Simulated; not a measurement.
# Se4Na4Lu4, r2SCAN: a self-consistent calculation at fixed positions

Program: an electronic-structure code (development build), plane waves with its own PAW datasets. The cell is a known structure type with other elements put in, then strained and with its atoms displaced. It was generated, and needn't be a real material.

## Input

Lengths are in Å, energies in eV and positions fractional. Keys for the starting density, mixing and convergence are left out.

```yaml
crystal:
  lattice:
    - [7.734473, -0.01945, -0.281936]
    - [-0.01162, 4.672339, 0.031249]
    - [-0.302496, 0.056121, 8.22473]
  atoms:
    - { symbol: Se, position: [0.157944, 0.30625, 0.379531] }
    - { symbol: Se, position: [0.278354, 0.702243, 0.911926] }
    - { symbol: Se, position: [0.713332, 0.273713, 0.125106] }
    - { symbol: Se, position: [0.78137, 0.764144, 0.58193] }
    - { symbol: Na, position: [0.373738, 0.291214, 0.089125] }
    - { symbol: Na, position: [0.17598, 0.813905, 0.552972] }
    - { symbol: Na, position: [0.804856, 0.215794, 0.413205] }
    - { symbol: Na, position: [0.723888, 0.855056, 0.930437] }
    - { symbol: Lu, position: [0.513005, 0.256683, 0.691321] }
    - { symbol: Lu, position: [0.082772, 0.679705, 0.183948] }
    - { symbol: Lu, position: [0.985807, 0.182489, 0.844343] }
    - { symbol: Lu, position: [0.546951, 0.771482, 0.362446] }
kpoints:
  mp_grid: { grid: [3, 4, 3], shift: [0.0, 0.5, 0.0] }
magnetization:
  spin_polarized: false
scf:
  occupations: { method: fermi_dirac }
  lower_state_search: "off"
hamiltonian:
  pseudopotentials: { kind: paw }
  xc: r2scan
basis:
  ecutwfc: 500
```

## Result

- Free energy: -86845.9467 eV per cell, -7237.1622 eV per atom (its zero depends on the PAW datasets)
- Energy extrapolated to zero smearing: -86845.7817 eV per cell
- Valence electrons: 200
- k-points at the start of the run: 18
- Spin: not polarised

Electrons near each atom are the smooth valence density's integral over a sphere (radii in Å: Se 1.40, Na 1.40, Lu 1.40). The spheres may overlap, only waves up to 11 Å⁻¹ are summed, and the values aren't ionic charges.

| Atom | Electrons |
|---|---|
| Se 1 | 15.23 |
| Se 2 | 15.04 |
| Se 3 | 15.08 |
| Se 4 | 15.20 |
| Na 5 | 8.53 |
| Na 6 | 8.42 |
| Na 7 | 8.66 |
| Na 8 | 8.51 |
| Lu 9 | 22.70 |
| Lu 10 | 22.96 |
| Lu 11 | 22.72 |
| Lu 12 | 22.88 |

Long-wave Fourier components of the smooth valence density, as its integral over the cell times exp(-iG·r), in electrons:

| h k l | d, Å | Re | Im |
|---|---|---|---|
| 0 0 1 | 8.208 | -2.16 | -6.27 |
| 1 0 0 | 7.719 | 2.28 | 3.89 |
| 1 0 -1 | 5.840 | 24.1 | -6.53 |
| 1 0 1 | 5.428 | 10.8 | -15.4 |
| 0 1 0 | 4.672 | -0.54 | -1.89 |
| 0 0 2 | 4.104 | -7.87 | 11.5 |
| 0 1 1 | 4.084 | 18.1 | 7.44 |
| 0 1 -1 | 4.037 | -26.4 | -28.2 |
| 1 -1 0 | 4.004 | -10.1 | 17.2 |
| 1 1 0 | 3.989 | 10.7 | 16.9 |
| 2 0 0 | 3.859 | 7.43 | -31.5 |
| 1 0 -2 | 3.739 | -10.6 | -5.19 |
| 1 -1 -1 | 3.671 | -26.5 | -20.6 |
| 1 1 -1 | 3.626 | 28.4 | -0.15 |

This state isn't known to be the ground state.
